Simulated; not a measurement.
# InYb, PBE: a self-consistent calculation at fixed positions

Program: an electronic-structure code (development build), plane waves with its own PAW datasets. The cell is strained, with displaced atoms. It was generated, and needn't be a real material.

## Input

Lengths are in Å, energies in eV and positions fractional. Keys for the starting density, mixing and convergence are left out.

```yaml
crystal:
  lattice:
    - [3.81795, 0.009378, 0.00429]
    - [0.009378, 3.851239, 0.008625]
    - [0.00429, 0.008625, 3.832974]
  atoms:
    - { symbol: In, position: [9.5e-05, 0.989264, 0.991605] }
    - { symbol: Yb, position: [0.50756, 0.482888, 0.509041] }
kpoints:
  mp_grid: { grid: [5, 5, 5], shift: [0.0, 0.0, 0.0] }
magnetization:
  spin_polarized: false
scf:
  occupations: { method: fermi_dirac }
  lower_state_search: "off"
hamiltonian:
  pseudopotentials: { kind: paw }
  xc: pbe
basis:
  ecutwfc: 420
```

## Result

- Free energy: -19393.7709 eV per cell, -9696.8854 eV per atom (its zero depends on the PAW datasets)
- Energy extrapolated to zero smearing: -19393.7171 eV per cell
- Valence electrons: 37
- k-points at the start of the run: 63
- Spin: not polarised

Electrons near each atom are the smooth valence density's integral over a sphere (radii in Å: In 1.40, Yb 1.40). The spheres may overlap, only waves up to 11 Å⁻¹ are summed, and the values aren't ionic charges.

| Atom | Electrons |
|---|---|
| In 1 | 11.47 |
| Yb 2 | 22.00 |

Long-wave Fourier components of the smooth valence density, as the integral over the cell of the density times exp(-iG·r), in electrons:

| h k l | d, Å | Re | Im |
|---|---|---|---|
| 0 1 0 | 3.851 | -9.37 | -1.38 |
| 0 0 1 | 3.833 | -9.43 | 1.54 |
| 1 0 0 | 3.818 | -9.41 | 0.88 |
| 0 1 1 | 2.723 | 22.2 | 1.61 |
| 1 1 0 | 2.718 | 22.2 | 1.38 |
| 0 1 -1 | 2.711 | 22.0 | 2.62 |
| 1 0 1 | 2.708 | 22.1 | -1.24 |
| 1 -1 0 | 2.705 | 22.0 | -2.84 |
| 1 0 -1 | 2.702 | 22.2 | -0.22 |
| 1 1 1 | 2.222 | -7.92 | 0.60 |
| 1 1 -1 | 2.212 | -7.77 | -1.47 |
| 1 -1 -1 | 2.212 | -7.84 | 0.65 |
| 1 -1 1 | 2.208 | -7.56 | 2.70 |
| 0 2 0 | 1.926 | 15.6 | 3.05 |

This state isn't known to be the ground state.
